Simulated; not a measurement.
# O3S, PBE: a self-consistent calculation at fixed positions

Program: an electronic-structure code (development build), plane waves with its own PAW datasets. The cell is a crystal's, with a point defect. It was generated, and needn't be a real material.

## Input

Lengths are in Å, energies in eV and positions fractional. Keys for the starting density, mixing and convergence are left out.

```yaml
crystal:
  lattice:
    - [0.164073, 3.83026, 3.580948]
    - [3.497155, 0.207494, 3.537527]
    - [3.555775, 3.84546, 0.148873]
  atoms:
    - { symbol: O, position: [0.646847, 0.095445, 0.118978] }
    - { symbol: O, position: [0.096676, 0.143974, 0.604296] }
    - { symbol: O, position: [0.141303, 0.64294, 0.103063] }
    - { symbol: S, position: [0.00734, 0.996922, 0.987759] }
kpoints:
  mp_grid: { grid: [5, 5, 5], shift: [0.5, 0.0, 0.0] }
magnetization:
  spin_polarized: false
scf:
  occupations: { method: methfessel_paxton, width: 0.1439 }
  lower_state_search: "off"
hamiltonian:
  pseudopotentials: { kind: paw }
  xc: pbe
basis:
  ecutwfc: 420
```

## Result

- Free energy: -2597.9415 eV per cell, -649.4854 eV per atom (its zero depends on the PAW datasets)
- Energy extrapolated to zero smearing: -2597.9401 eV per cell
- Valence electrons: 24
- k-points at the start of the run: 63
- Spin: not polarised

Electrons near each atom are the smooth valence density's integral over a sphere (radii in Å: O 0.95, S 1.32). The spheres may overlap, only waves up to 11 Å⁻¹ are summed, and the values aren't ionic charges.

| Atom | Electrons |
|---|---|
| O 1 | 5.79 |
| O 2 | 5.60 |
| O 3 | 5.88 |
| S 4 | 8.63 |

Long-wave Fourier components of the smooth valence density, as its integral over the cell times exp(-iG·r), in electrons:

| h k l | d, Å | Re | Im |
|---|---|---|---|
| 1 1 1 | 4.293 | 13.9 | 11.9 |
| 0 0 1 | 4.062 | 7.08 | -3.19 |
| 1 0 0 | 4.037 | 7.58 | -2.95 |
| 0 1 0 | 3.984 | 7.37 | -2.78 |
| 1 0 1 | 3.725 | 2.25 | 4.80 |
| 1 1 0 | 3.480 | 3.97 | 4.67 |
| 0 1 1 | 3.439 | 3.72 | 5.14 |
| 2 1 1 | 2.611 | 5.37 | 0.92 |
| 1 1 2 | 2.607 | 5.89 | -0.29 |
| 1 2 1 | 2.481 | 5.17 | 2.15 |
| 0 1 -1 | 2.479 | -2.04 | 2.35 |
| 1 -1 0 | 2.453 | -2.26 | 2.12 |
| 1 0 -1 | 2.412 | -2.27 | -0.60 |
| 2 1 2 | 2.296 | -2.10 | 1.13 |

This state isn't known to be the ground state.
